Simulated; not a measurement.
# Pd2Pb4, HSE06: a self-consistent calculation at fixed positions

Program: an electronic-structure code (development build), plane waves with its own PAW datasets. The cell is a known structure type with other elements put in, at an estimated volume. It was generated, and needn't be a real material.

## Input

Lengths are in Å, energies in eV and positions fractional. Keys for the starting density, mixing and convergence are left out.

```yaml
crystal:
  lattice:
    - [-3.30251571, 3.30251571, 2.90627366]
    - [3.30251571, -3.30251571, 2.90627366]
    - [3.30251571, 3.30251571, -2.90627366]
  atoms:
    - { symbol: Pd, position: [0.25, 0.25, 0.0], spin: 1.0 }
    - { symbol: Pd, position: [0.75, 0.75, 0.0], spin: 1.0 }
    - { symbol: Pb, position: [0.658, 0.158, 0.816] }
    - { symbol: Pb, position: [0.158, 0.342, 0.5] }
    - { symbol: Pb, position: [0.342, 0.842, 0.184] }
    - { symbol: Pb, position: [0.842, 0.658, 0.5] }
kpoints:
  mp_grid: { grid: [3, 3, 2], shift: [0, 0, 0] }
magnetization:
  spin_polarized: true
scf:
  occupations: { method: cold, width: 0.0593 }
hamiltonian:
  pseudopotentials: { kind: paw }
  xc: hse06
basis:
  ecutwfc: 420
```

## Result

The hybrid ran on the mesh above. Its free energy and density were then corrected to a 4×4×4 mesh, by adding the change that a PBE run showed between the two meshes.

- Free energy: -61591.8775 eV per cell, -10265.3129 eV per atom (its zero depends on the PAW datasets)
- Valence electrons: 92
- Spin: collinear
- Total spin moment of the cell: about -0.1 μB

Electrons near each atom are the smooth valence density's integral over a sphere (radii in Å: Pd 1.40, Pb 1.40). The spheres may overlap, only waves up to 11 Å⁻¹ are summed, and the values aren't ionic charges. The spin moments are the program's own, from other spheres that don't overlap.

| Atom | Electrons | Spin moment, μB |
|---|---|---|
| Pd 1 | 17.44 | -0.01 |
| Pd 2 | 17.44 | -0.01 |
| Pb 3 | 12.11 | -0.01 |
| Pb 4 | 12.11 | -0.01 |
| Pb 5 | 12.11 | -0.01 |
| Pb 6 | 12.11 | -0.01 |

Long-wave Fourier components of the smooth valence density, as its integral over the cell times exp(-iG·r), in electrons:

| h k l | d, Å | Re | Im |
|---|---|---|---|
| 0 0 1 | 4.670 | 17.4 | 0.00 |
| 1 -1 0 | 4.670 | 17.4 | 0.00 |
| 1 -1 1 | 3.303 | 11.9 | 0.00 |
| 1 -1 -1 | 3.303 | 11.9 | 0.00 |
| 1 1 -1 | 2.906 | 6.17 | 0.00 |
| 0 1 1 | 2.633 | 19.8 | 0.00 |
| 0 1 -2 | 2.633 | -19.8 | 0.00 |
| 1 0 1 | 2.633 | -19.8 | 0.00 |
| 1 0 -2 | 2.633 | 19.8 | 0.00 |
| 1 -2 0 | 2.633 | -19.8 | 0.00 |
| 1 -2 1 | 2.633 | 19.8 | 0.00 |
| 2 -1 0 | 2.633 | 19.8 | 0.00 |
| 2 -1 -1 | 2.633 | -19.8 | 0.00 |
| 0 2 -1 | 2.467 | -26.6 | 0.00 |

This state isn't known to be the ground state.
